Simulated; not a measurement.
# LaAs, r2SCAN: a self-consistent calculation at fixed positions

Program: an electronic-structure code (development build), plane waves with its own PAW datasets. The cell is a known structure type with other elements put in, at an estimated volume. It was generated, and needn't be a real material.

## Input

Lengths are in Å, energies in eV and positions fractional. Keys for the starting density, mixing and convergence are left out.

```yaml
crystal:
  lattice:
    - [0.0, 3.052428, 3.052428]
    - [3.052428, 0.0, 3.052428]
    - [3.052428, 3.052428, 0.0]
  atoms:
    - { symbol: La, position: [0.0, 0.0, 0.0] }
    - { symbol: As, position: [0.5, 0.5, 0.5] }
kpoints:
  mp_grid: { grid: [5, 5, 5], shift: [0.0, 0.0, 0.0] }
magnetization:
  spin_polarized: false
scf:
  occupations: { method: fermi_dirac }
  lower_state_search: "off"
hamiltonian:
  pseudopotentials: { kind: paw }
  xc: r2scan
basis:
  ecutwfc: 500
```

## Result

- Free energy: -11132.8891 eV per cell, -5566.4445 eV per atom (its zero depends on the PAW datasets)
- Energy extrapolated to zero smearing: -11132.8822 eV per cell
- Valence electrons: 26
- k-points at the start of the run: 10
- Spin: not polarised

Electrons near each atom are the smooth valence density's integral over a sphere (radii in Å: La 1.40, As 1.40). The spheres may overlap, only waves up to 11 Å⁻¹ are summed, and the values aren't ionic charges.

| Atom | Electrons |
|---|---|
| La 1 | 8.17 |
| As 2 | 14.25 |

Long-wave Fourier components of the smooth valence density, as its integral over the cell times exp(-iG·r), in electrons:

| h k l | d, Å | Re | Im |
|---|---|---|---|
| 0 0 1 | 3.525 | -6.15 | 0.00 |
| 0 1 0 | 3.525 | -6.15 | 0.00 |
| 1 0 0 | 3.525 | -6.15 | 0.00 |
| 1 1 1 | 3.525 | -6.15 | 0.00 |
| 0 1 1 | 3.052 | 14.4 | 0.00 |
| 1 0 1 | 3.052 | 14.4 | 0.00 |
| 1 1 0 | 3.052 | 14.4 | 0.00 |
| 0 1 -1 | 2.158 | 9.51 | 0.00 |
| 1 0 -1 | 2.158 | 9.51 | 0.00 |
| 1 1 2 | 2.158 | 9.51 | 0.00 |
| 1 2 1 | 2.158 | 9.51 | 0.00 |
| 1 -1 0 | 2.158 | 9.51 | 0.00 |
| 2 1 1 | 2.158 | 9.51 | 0.00 |
| 0 1 2 | 1.841 | -5.45 | 0.00 |

This state isn't known to be the ground state.
